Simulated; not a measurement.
# S8Eu2Li2PbSi, r2SCAN: a self-consistent calculation at fixed positions

Program: an electronic-structure code (development build), plane waves with its own PAW datasets. The cell is a stack of two films. It was generated, and needn't be a real material.

## Input

Lengths are in Å, energies in eV and positions fractional. Keys for the starting density, mixing and convergence are left out.

```yaml
crystal:
  lattice:
    - [5.89077, 0.059368, 0.144254]
    - [-0.79333, 5.972174, -0.00285]
    - [0.22465, 0.02836, 8.976461]
  atoms:
    - { symbol: S, position: [0.799889, 0.221042, 0.053539] }
    - { symbol: S, position: [0.914867, 0.096634, 0.403919] }
    - { symbol: S, position: [0.297988, 0.722934, 0.288272] }
    - { symbol: S, position: [0.668749, 0.347163, 0.404969] }
    - { symbol: Eu, position: [0.283854, 0.224811, 0.17529] }
    - { symbol: Eu, position: [0.787092, 0.72182, 0.177619] }
    - { symbol: Li, position: [0.578147, 0.947556, 0.632474] }
    - { symbol: Li, position: [0.075708, 0.439933, 0.637158] }
    - { symbol: Pb, position: [0.080306, 0.942021, 0.894963] }
    - { symbol: Si, position: [0.57545, 0.443098, 0.887998] }
    - { symbol: S, position: [0.233128, 0.099166, 0.572408] }
    - { symbol: S, position: [0.232109, 0.473971, 0.891529] }
    - { symbol: S, position: [0.731305, 0.593456, 0.696132] }
    - { symbol: S, position: [0.615374, 0.094477, 0.893267] }
kpoints:
  mp_grid: { grid: [3, 3, 2], shift: [0.0, 0.0, 0.5] }
magnetization:
  spin_polarized: false
scf:
  occupations: { method: fermi_dirac, width: 0.022 }
  lower_state_search: standard
hamiltonian:
  pseudopotentials: { kind: paw }
  xc: r2scan
basis:
  ecutwfc: 500
```

## Result

- Free energy: -37771.8605 eV per cell, -2697.9900 eV per atom (its zero depends on the PAW datasets)
- Energy extrapolated to zero smearing: -37771.8486 eV per cell
- Valence electrons: 106
- k-points at the start of the run: 9
- Spin: not polarised

Electrons near each atom are the smooth valence density's integral over a sphere (radii in Å: S 1.32, Eu 1.40, Li 1.40, Pb 1.40, Si 1.40). The spheres may overlap, only waves up to 11 Å⁻¹ are summed, and the values aren't ionic charges.

| Atom | Electrons |
|---|---|
| S 1 | 5.69 |
| S 2 | 5.28 |
| S 3 | 5.18 |
| S 4 | 5.23 |
| Eu 5 | 14.63 |
| Eu 6 | 14.62 |
| Li 7 | 2.63 |
| Li 8 | 2.71 |
| Pb 9 | 11.92 |
| Si 10 | 4.11 |
| S 11 | 5.17 |
| S 12 | 5.51 |
| S 13 | 5.45 |
| S 14 | 5.78 |

Long-wave Fourier components of the smooth valence density, as its integral over the cell times exp(-iG·r), in electrons:

| h k l | d, Å | Re | Im |
|---|---|---|---|
| 0 0 1 | 8.968 | 19.5 | -12.7 |
| 0 1 0 | 5.980 | 8.07 | -7.28 |
| 1 0 0 | 5.842 | 6.48 | 0.45 |
| 1 0 1 | 5.010 | 5.60 | -0.08 |
| 0 1 1 | 4.988 | 1.98 | 3.48 |
| 0 1 -1 | 4.963 | 4.69 | -1.04 |
| 1 0 -1 | 4.787 | 1.79 | -4.31 |
| 0 0 2 | 4.484 | -9.33 | -3.35 |
| 1 -1 0 | 4.459 | 22.5 | -13.4 |
| 1 -1 1 | 4.048 | 8.07 | -15.8 |
| 1 1 0 | 3.945 | -7.01 | -0.83 |
| 1 -1 -1 | 3.940 | 10.8 | 6.57 |
| 1 1 1 | 3.662 | -0.78 | 19.6 |
| 1 0 2 | 3.646 | 6.49 | 4.89 |

This state isn't known to be the ground state.
